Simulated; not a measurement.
# F4Si4O4H4, PBE: a self-consistent calculation at fixed positions

Program: an electronic-structure code (development build), plane waves with its own PAW datasets. The cell is a known structure type with other elements put in, then strained and with its atoms displaced. It was generated, and needn't be a real material.

## Input

Lengths are in Å, energies in eV and positions fractional. Keys for the starting density, mixing and convergence are left out.

```yaml
crystal:
  lattice:
    - [5.45259, -0.001517, 0.210476]
    - [-0.001825, 6.479413, -0.001968]
    - [-1.845287, -0.000878, 4.854701]
  atoms:
    - { symbol: F, position: [0.368676, 0.374104, 0.729022] }
    - { symbol: F, position: [0.126279, 0.883445, 0.253654] }
    - { symbol: F, position: [0.6108, 0.610384, 0.259473] }
    - { symbol: F, position: [0.881663, 0.116756, 0.74477] }
    - { symbol: Si, position: [0.259685, 0.127445, 0.000935] }
    - { symbol: Si, position: [0.239051, 0.616409, 0.001762] }
    - { symbol: Si, position: [0.747683, 0.871732, 0.023901] }
    - { symbol: Si, position: [0.769218, 0.375624, 0.997406] }
    - { symbol: O, position: [0.162594, 0.363326, 0.179171] }
    - { symbol: O, position: [0.33765, 0.881894, 0.818228] }
    - { symbol: O, position: [0.839166, 0.635407, 0.825534] }
    - { symbol: O, position: [0.653367, 0.128769, 0.180211] }
    - { symbol: H, position: [0.219168, 0.372397, 0.385358] }
    - { symbol: H, position: [0.299082, 0.868777, 0.613384] }
    - { symbol: H, position: [0.782299, 0.625904, 0.627168] }
    - { symbol: H, position: [0.7198, 0.130298, 0.392773] }
kpoints:
  mp_grid: { grid: [4, 3, 4], shift: [0.5, 0.0, 0.5] }
magnetization:
  spin_polarized: false
scf:
  occupations: { method: fermi_dirac }
  lower_state_search: "off"
hamiltonian:
  pseudopotentials: { kind: paw }
  xc: pbe
basis:
  ecutwfc: 420
```

## Result

- Free energy: -8102.8497 eV per cell, -506.4281 eV per atom (its zero depends on the PAW datasets)
- Energy extrapolated to zero smearing: -8102.8130 eV per cell
- Valence electrons: 72
- k-points at the start of the run: 24
- Spin: not polarised

Electrons near each atom are the smooth valence density's integral over a sphere (radii in Å: F 0.96, Si 1.40, O 0.95, H 0.66). The spheres may overlap, only waves up to 11 Å⁻¹ are summed, and the values aren't ionic charges.

| Atom | Electrons |
|---|---|
| F 1 | 6.67 |
| F 2 | 6.69 |
| F 3 | 6.68 |
| F 4 | 6.68 |
| Si 5 | 3.55 |
| Si 6 | 3.35 |
| Si 7 | 3.41 |
| Si 8 | 3.34 |
| O 9 | 5.92 |
| O 10 | 5.86 |
| O 11 | 5.93 |
| O 12 | 5.86 |
| H 13 | 0.91 |
| H 14 | 0.91 |
| H 15 | 1.01 |
| H 16 | 0.85 |

Long-wave Fourier components of the smooth valence density, as its integral over the cell times exp(-iG·r), in electrons:

| h k l | d, Å | Re | Im |
|---|---|---|---|
| 0 1 0 | 6.479 | 0.54 | -0.86 |
| 1 0 0 | 5.172 | -0.12 | -1.03 |
| 0 0 1 | 4.922 | 14.9 | -0.32 |
| 1 0 -1 | 4.319 | 0.82 | -0.59 |
| 1 -1 0 | 4.043 | 5.61 | -0.38 |
| 1 1 0 | 4.040 | 4.20 | -0.21 |
| 0 1 -1 | 3.921 | -1.43 | -0.10 |
| 0 1 1 | 3.918 | 2.46 | 0.75 |
| 1 -1 -1 | 3.594 | -3.27 | -0.49 |
| 1 1 -1 | 3.594 | -3.27 | 0.76 |
| 0 2 0 | 3.240 | 1.02 | 0.08 |
| 1 0 1 | 3.105 | 0.70 | 1.25 |
| 1 -1 1 | 2.801 | -4.04 | -0.36 |
| 1 1 1 | 2.799 | -4.34 | -1.43 |

This state isn't known to be the ground state.
